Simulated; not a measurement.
# Se4Tl2Rh2Au2K4Cl12, a composed functional: a self-consistent calculation at fixed positions

Program: an electronic-structure code (development build), plane waves with its own PAW datasets. The cell is a stack of two films. It was generated, and needn't be a real material.

## Input

Lengths are in Å, energies in eV and positions fractional. Keys for the starting density, mixing and convergence are left out.

```yaml
crystal:
  lattice:
    - [7.09378, 0.066118, -0.00084]
    - [3.480955, 6.389915, 0.02119]
    - [-0.002047, 0.057266, 16.88244]
  atoms:
    - { symbol: Se, position: [0.507434, 0.220419, 0.262109] }
    - { symbol: Se, position: [0.406001, 0.802727, 0.250915] }
    - { symbol: Tl, position: [0.911778, 0.879411, 0.149295] }
    - { symbol: Tl, position: [0.405835, 0.048309, 0.044116] }
    - { symbol: Rh, position: [0.606126, 0.456099, 0.180755] }
    - { symbol: Rh, position: [0.720283, 0.429463, 0.017004] }
    - { symbol: Se, position: [0.969336, 0.369541, 0.154473] }
    - { symbol: Se, position: [0.383852, 0.508862, 0.054638] }
    - { symbol: Au, position: [0.807894, 0.995653, 0.485322] }
    - { symbol: Au, position: [0.15572, 0.317058, 0.829193] }
    - { symbol: K, position: [0.099792, 0.381485, 0.546488] }
    - { symbol: K, position: [0.419766, 0.677146, 0.915331] }
    - { symbol: K, position: [0.473023, 0.70122, 0.413084] }
    - { symbol: K, position: [0.811293, 0.98116, 0.75052] }
    - { symbol: Cl, position: [0.634804, 0.319916, 0.558173] }
    - { symbol: Cl, position: [0.971406, 0.637996, 0.914663] }
    - { symbol: Cl, position: [0.126888, 0.87643, 0.569365] }
    - { symbol: Cl, position: [0.45481, 0.175223, 0.913352] }
    - { symbol: Cl, position: [0.971646, 0.686, 0.410543] }
    - { symbol: Cl, position: [0.271741, 0.068609, 0.741235] }
    - { symbol: Cl, position: [0.462933, 0.154585, 0.389951] }
    - { symbol: Cl, position: [0.806444, 0.516845, 0.727196] }
    - { symbol: Cl, position: [0.957275, 0.177423, 0.402139] }
    - { symbol: Cl, position: [0.26868, 0.504021, 0.74003] }
    - { symbol: Cl, position: [0.58434, 0.890289, 0.564097] }
    - { symbol: Cl, position: [0.9345, 0.197751, 0.894319] }
kpoints:
  mp_grid: { grid: [3, 3, 1], shift: [0.5, 0.5, 0.0] }
magnetization:
  spin_polarized: false
scf:
  occupations: { method: gaussian, width: 0.057 }
  lower_state_search: "off"
hamiltonian:
  pseudopotentials: { kind: paw }
  xc: { exchange: r2scan, correlation: pbesol }
basis:
  ecutwfc: 500
```

## Result

- Free energy: -103321.2799 eV per cell, -3973.8954 eV per atom (its zero depends on the PAW datasets)
- Energy extrapolated to zero smearing: -103321.2625 eV per cell
- Valence electrons: 282
- k-points at the start of the run: 5
- Spin: not polarised

Electrons near each atom are the smooth valence density's integral over a sphere (radii in Å: Se 1.40, Tl 1.40, Rh 1.40, Au 1.40, K 1.40, Cl 1.28). The spheres may overlap, only waves up to 11 Å⁻¹ are summed, and the values aren't ionic charges.

| Atom | Electrons |
|---|---|
| Se 1 | 14.86 |
| Se 2 | 14.85 |
| Tl 3 | 11.08 |
| Tl 4 | 11.20 |
| Rh 5 | 16.10 |
| Rh 6 | 16.12 |
| Se 7 | 14.89 |
| Se 8 | 15.15 |
| Au 9 | 17.80 |
| Au 10 | 18.00 |
| K 11 | 7.79 |
| K 12 | 7.94 |
| K 13 | 7.85 |
| K 14 | 7.78 |
| Cl 15 | 6.18 |
| Cl 16 | 6.20 |
| Cl 17 | 6.21 |
| Cl 18 | 6.38 |
| Cl 19 | 6.24 |
| Cl 20 | 6.32 |
| Cl 21 | 6.21 |
| Cl 22 | 6.15 |
| Cl 23 | 6.19 |
| Cl 24 | 6.20 |
| Cl 25 | 6.18 |
| Cl 26 | 6.25 |

Long-wave Fourier components of the smooth valence density, as its integral over the cell times exp(-iG·r), in electrons:

| h k l | d, Å | Re | Im |
|---|---|---|---|
| 0 0 1 | 16.882 | 27.5 | -26.7 |
| 0 0 2 | 8.441 | 10.0 | -7.77 |
| 0 1 0 | 6.357 | -16.5 | -31.9 |
| 1 0 0 | 6.198 | -20.0 | 9.06 |
| 1 1 0 | 6.192 | 6.18 | -1.10 |
| 0 1 1 | 5.963 | -39.5 | -14.7 |
| 0 1 -1 | 5.936 | -53.5 | -20.9 |
| 1 0 -1 | 5.825 | -32.7 | -49.8 |
| 1 1 1 | 5.819 | -2.14 | -52.3 |
| 1 0 1 | 5.811 | 3.17 | 22.1 |
| 1 1 -1 | 5.808 | 7.41 | 3.55 |
| 0 0 3 | 5.627 | -41.8 | -6.85 |
| 0 1 2 | 5.095 | 7.13 | 23.1 |
| 0 1 -2 | 5.062 | -0.86 | -9.36 |

This state isn't known to be the ground state.
